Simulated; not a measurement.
# La2Cu8P6, a composed functional: a self-consistent calculation at fixed positions

Program: an electronic-structure code (development build), plane waves with its own PAW datasets. The cell is disordered. It was generated, and needn't be a real material.

## Input

Lengths are in Å, energies in eV and positions fractional. Keys for the starting density, mixing and convergence are left out.

```yaml
crystal:
  lattice:
    - [6.612166, 0.80766, -0.175291]
    - [-0.413313, 5.310923, -0.364899]
    - [-0.260479, -1.330041, 7.124806]
  atoms:
    - { symbol: La, position: [0.868029, 0.992751, 0.803171] }
    - { symbol: La, position: [0.844757, 0.427031, 0.255305] }
    - { symbol: Cu, position: [0.109203, 0.764833, 0.078153] }
    - { symbol: Cu, position: [0.496193, 0.693338, 0.444794] }
    - { symbol: Cu, position: [0.706079, 0.537154, 0.888863] }
    - { symbol: Cu, position: [0.273191, 0.408091, 0.200888] }
    - { symbol: Cu, position: [0.522707, 0.102187, 0.033417] }
    - { symbol: Cu, position: [0.046992, 0.465038, 0.760263] }
    - { symbol: Cu, position: [0.663707, 0.102014, 0.4602] }
    - { symbol: Cu, position: [0.335986, 0.289832, 0.569572] }
    - { symbol: P, position: [0.084167, 0.982144, 0.409458] }
    - { symbol: P, position: [0.274505, 0.052891, 0.785854] }
    - { symbol: P, position: [0.363338, 0.996684, 0.276313] }
    - { symbol: P, position: [0.179587, 0.682812, 0.55654] }
    - { symbol: P, position: [0.37648, 0.676826, 0.828607] }
    - { symbol: P, position: [0.78835, 0.899731, 0.168559] }
kpoints:
  mp_grid: { grid: [3, 4, 3], shift: [0.0, 0.0, 0.0] }
magnetization:
  spin_polarized: false
scf:
  occupations: { method: tetrahedron }
  lower_state_search: "off"
hamiltonian:
  pseudopotentials: { kind: paw }
  xc:
    exchange: { pbe: { weight: 1.0, kappa: 0.887, mu: 0.2579 } }
    correlation: lda
basis:
  ecutwfc: 420
```

## Result

- Free energy: -70767.8536 eV per cell, -4422.9908 eV per atom (its zero depends on the PAW datasets)
- Valence electrons: 204
- k-points at the start of the run: 19
- Spin: not polarised

Electrons near each atom are the smooth valence density's integral over a sphere (radii in Å: La 1.40, Cu 1.40, P 1.39). The spheres may overlap, only waves up to 11 Å⁻¹ are summed, and the values aren't ionic charges.

| Atom | Electrons |
|---|---|
| La 1 | 8.41 |
| La 2 | 8.43 |
| Cu 3 | 18.93 |
| Cu 4 | 18.75 |
| Cu 5 | 18.70 |
| Cu 6 | 18.58 |
| Cu 7 | 18.99 |
| Cu 8 | 18.82 |
| Cu 9 | 18.78 |
| Cu 10 | 19.05 |
| P 11 | 5.06 |
| P 12 | 5.03 |
| P 13 | 5.07 |
| P 14 | 5.29 |
| P 15 | 4.96 |
| P 16 | 5.05 |

Long-wave Fourier components of the smooth valence density, as its integral over the cell times exp(-iG·r), in electrons:

| h k l | d, Å | Re | Im |
|---|---|---|---|
| 0 0 1 | 7.009 | 2.76 | -4.12 |
| 1 0 0 | 6.638 | -19.7 | -12.9 |
| 0 1 0 | 5.173 | -18.0 | -8.32 |
| 1 0 -1 | 5.010 | 31.2 | -9.97 |
| 0 1 -1 | 4.753 | -9.40 | 27.2 |
| 1 0 1 | 4.649 | 11.6 | 20.7 |
| 1 1 0 | 4.132 | -20.2 | 32.2 |
| 1 -1 0 | 4.030 | -14.6 | 0.67 |
| 1 1 -1 | 4.008 | -19.4 | 14.9 |
| 0 1 1 | 3.748 | -0.86 | -0.54 |
| 1 -1 1 | 3.735 | -8.44 | -34.2 |
| 0 0 2 | 3.504 | 19.6 | 0.40 |
| 2 0 0 | 3.319 | -3.21 | -19.1 |
| 0 1 -2 | 3.299 | 49.2 | 12.1 |

This state isn't known to be the ground state.
